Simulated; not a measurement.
# SrI2O6, PBE: a self-consistent calculation at fixed positions

Program: an electronic-structure code (development build), plane waves with its own PAW datasets. The cell is a known structure type with other elements put in, then strained and with its atoms displaced. It was generated, and needn't be a real material.

## Input

Lengths are in Å, energies in eV and positions fractional. Keys for the starting density, mixing and convergence are left out.

```yaml
crystal:
  lattice:
    - [3.01922, 4.995861, -0.034744]
    - [-2.909655, 4.932603, -0.064041]
    - [0.028237, -0.054969, 5.888202]
  atoms:
    - { symbol: Sr, position: [0.951449, 0.044929, 0.988154] }
    - { symbol: I, position: [0.345359, 0.348045, 0.490421] }
    - { symbol: I, position: [0.739994, 0.660779, 0.471941] }
    - { symbol: O, position: [0.607108, 0.32153, 0.276472] }
    - { symbol: O, position: [0.037991, 0.619679, 0.273612] }
    - { symbol: O, position: [0.406735, 0.019886, 0.306306] }
    - { symbol: O, position: [0.978421, 0.337931, 0.720339] }
    - { symbol: O, position: [0.364261, 0.626607, 0.767904] }
    - { symbol: O, position: [0.615112, 0.025883, 0.685058] }
kpoints:
  mp_grid: { grid: [4, 4, 3], shift: [0.0, 0.0, 0.5] }
magnetization:
  spin_polarized: false
scf:
  occupations: { method: fermi_dirac }
  lower_state_search: "off"
hamiltonian:
  pseudopotentials: { kind: paw }
  xc: pbe
total_charge: -2
basis:
  ecutwfc: 420
```

## Result

- Free energy: -21951.4037 eV per cell, -2439.0449 eV per atom (its zero depends on the PAW datasets)
- Energy extrapolated to zero smearing: -21951.3622 eV per cell
- Valence electrons: 82
- k-points at the start of the run: 26
- Spin: not polarised

Electrons near each atom are the smooth valence density's integral over a sphere (radii in Å: Sr 1.40, I 1.40, O 0.95). The spheres may overlap, only waves up to 11 Å⁻¹ are summed, and the values aren't ionic charges.

| Atom | Electrons |
|---|---|
| Sr 1 | 8.05 |
| I 2 | 15.36 |
| I 3 | 15.15 |
| O 4 | 5.69 |
| O 5 | 5.67 |
| O 6 | 5.64 |
| O 7 | 5.57 |
| O 8 | 5.49 |
| O 9 | 5.62 |

Long-wave Fourier components of the smooth valence density, as its integral over the cell times exp(-iG·r), in electrons:

| h k l | d, Å | Re | Im |
|---|---|---|---|
| 0 0 1 | 5.887 | -27.0 | -2.61 |
| 1 0 0 | 5.139 | -7.61 | 3.86 |
| 0 1 0 | 5.041 | -10.5 | -5.01 |
| 1 1 0 | 4.963 | -11.6 | 8.82 |
| 1 0 -1 | 3.874 | 13.7 | -3.74 |
| 1 0 1 | 3.869 | 15.3 | 0.75 |
| 0 1 -1 | 3.864 | 14.9 | -1.40 |
| 1 1 -1 | 3.831 | 18.4 | -9.77 |
| 0 1 1 | 3.795 | 16.7 | 1.44 |
| 1 1 1 | 3.759 | 26.9 | 0.10 |
| 1 -1 0 | 2.964 | 7.07 | -1.20 |
| 0 0 2 | 2.944 | -0.15 | 6.90 |
| 2 1 0 | 2.916 | 12.1 | -11.4 |
| 1 2 0 | 2.862 | 9.69 | -6.98 |

This state isn't known to be the ground state.
